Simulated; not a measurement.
# Nb2P2S2, r2SCAN: a self-consistent calculation at fixed positions

Program: an electronic-structure code (development build), plane waves with its own PAW datasets. The cell is a known structure type with other elements put in, at an estimated volume. It was generated, and needn't be a real material.

## Input

Lengths are in Å, energies in eV and positions fractional. Keys for the starting density, mixing and convergence are left out.

```yaml
crystal:
  lattice:
    - [0.0, 0.0, 4.711284]
    - [3.383212, 0.0, 0.0]
    - [1.691606, 6.024698, -2.355642]
  atoms:
    - { symbol: Nb, position: [0.6188, 0.8812, 0.2376] }
    - { symbol: Nb, position: [0.3812, 0.1188, 0.7624] }
    - { symbol: P, position: [0.221, 0.5, 0.0] }
    - { symbol: P, position: [0.779, 0.5, 0.0] }
    - { symbol: S, position: [0.211, 0.789, 0.422] }
    - { symbol: S, position: [0.789, 0.211, 0.578] }
kpoints:
  mp_grid: { grid: [4, 6, 3], shift: [0.0, 0.5, 0.5] }
magnetization:
  spin_polarized: false
scf:
  occupations: { method: fermi_dirac }
  lower_state_search: "off"
hamiltonian:
  pseudopotentials: { kind: paw }
  xc: r2scan
basis:
  ecutwfc: 500
```

## Result

- Free energy: -12462.8271 eV per cell, -2077.1378 eV per atom (its zero depends on the PAW datasets)
- Energy extrapolated to zero smearing: -12462.7912 eV per cell
- Valence electrons: 48
- k-points at the start of the run: 36
- Spin: not polarised

Electrons near each atom are the smooth valence density's integral over a sphere (radii in Å: Nb 1.40, P 1.39, S 1.32). The spheres may overlap, only waves up to 11 Å⁻¹ are summed, and the values aren't ionic charges.

| Atom | Electrons |
|---|---|
| Nb 1 | 11.42 |
| Nb 2 | 11.42 |
| P 3 | 5.08 |
| P 4 | 5.08 |
| S 5 | 5.45 |
| S 6 | 5.45 |

Long-wave Fourier components of the smooth valence density, as its integral over the cell times exp(-iG·r), in electrons:

| h k l | d, Å | Re | Im |
|---|---|---|---|
| 0 0 1 | 6.025 | 0.80 | 0.00 |
| 1 0 0 | 4.388 | -10.6 | 0.00 |
| 1 0 -1 | 4.388 | -10.6 | 0.00 |
| 0 1 0 | 3.257 | 8.07 | 0.00 |
| 0 1 1 | 3.257 | 8.07 | 0.00 |
| 1 0 1 | 3.057 | 5.33 | 0.00 |
| 1 0 -2 | 3.057 | 5.33 | 0.00 |
| 0 0 2 | 3.012 | -6.71 | 0.00 |
| 1 1 0 | 2.748 | -8.25 | 0.00 |
| 1 -1 -1 | 2.748 | -8.25 | 0.00 |
| 0 1 2 | 2.588 | -11.8 | 0.00 |
| 0 1 -1 | 2.588 | -11.8 | 0.00 |
| 1 1 1 | 2.500 | -4.40 | 0.00 |
| 1 1 -1 | 2.500 | -4.40 | 0.00 |

This state isn't known to be the ground state.
